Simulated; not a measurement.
# Os2Si2Sm, PBE: a self-consistent calculation at fixed positions

Program: an electronic-structure code (development build), plane waves with its own PAW datasets. The cell is strained, with displaced atoms. It was generated, and needn't be a real material.

## Input

Lengths are in Å, energies in eV and positions fractional. Keys for the starting density, mixing and convergence are left out.

```yaml
crystal:
  lattice:
    - [-0.054223, 4.223556, -0.047]
    - [4.18202, -0.054223, -0.04322]
    - [2.115006, 2.140244, -5.264562]
  atoms:
    - { symbol: Os, position: [0.771067, 0.272457, 0.487888] }
    - { symbol: Os, position: [0.240203, 0.755387, 0.503867] }
    - { symbol: Si, position: [0.373644, 0.370676, 0.255564] }
    - { symbol: Si, position: [0.626687, 0.635112, 0.744014] }
    - { symbol: Sm, position: [0.998318, 0.999412, 0.004259] }
kpoints:
  mp_grid: { grid: [5, 5, 4], shift: [0.5, 0.0, 0.0] }
magnetization:
  spin_polarized: true
scf:
  occupations: { method: methfessel_paxton, width: 0.0142 }
hamiltonian:
  pseudopotentials: { kind: paw }
  xc: pbe
basis:
  ecutwfc: 420
```

## Result

- Free energy: -32287.9144 eV per cell, -6457.5829 eV per atom (its zero depends on the PAW datasets)
- Energy extrapolated to zero smearing: -32287.9144 eV per cell
- Valence electrons: 56
- k-points at the start of the run: 51
- Spin: collinear
- Total spin moment of the cell: about 5.7 μB

Electrons near each atom are the smooth valence density's integral over a sphere (radii in Å: Os 1.40, Si 1.40, Sm 1.40). The spheres may overlap, only waves up to 11 Å⁻¹ are summed, and the values aren't ionic charges. The spin moments are the program's own, from other spheres that don't overlap.

| Atom | Electrons | Spin moment, μB |
|---|---|---|
| Os 1 | 14.95 | -0.05 |
| Os 2 | 14.94 | -0.05 |
| Si 3 | 3.86 | 0.00 |
| Si 4 | 3.78 | 0.00 |
| Sm 5 | 13.70 | 5.53 |

Long-wave Fourier components of the smooth valence density, as the integral over the cell of the density times exp(-iG·r), in electrons:

| h k l | d, Å | Re | Im |
|---|---|---|---|
| 0 0 1 | 5.218 | -13.9 | -1.03 |
| 1 0 1 | 3.944 | 7.16 | -0.17 |
| 0 1 1 | 3.908 | 8.16 | -0.20 |
| 1 0 0 | 3.884 | 10.3 | 0.04 |
| 0 1 0 | 3.853 | 7.00 | 0.19 |
| 1 -1 0 | 3.010 | -7.30 | -0.86 |
| 1 1 1 | 2.932 | -7.05 | 1.59 |
| 1 0 2 | 2.714 | 9.00 | -0.33 |
| 0 1 2 | 2.701 | 9.69 | -0.43 |
| 1 0 -1 | 2.656 | 6.40 | 0.43 |
| 0 1 -1 | 2.647 | 10.3 | 0.03 |
| 0 0 2 | 2.609 | 21.3 | 0.40 |
| 1 -1 1 | 2.608 | 22.8 | 1.06 |
| 1 -1 -1 | 2.606 | 22.8 | 0.65 |

This state isn't known to be the ground state. An open f shell has many self-consistent states, and a run often ends in a higher one.
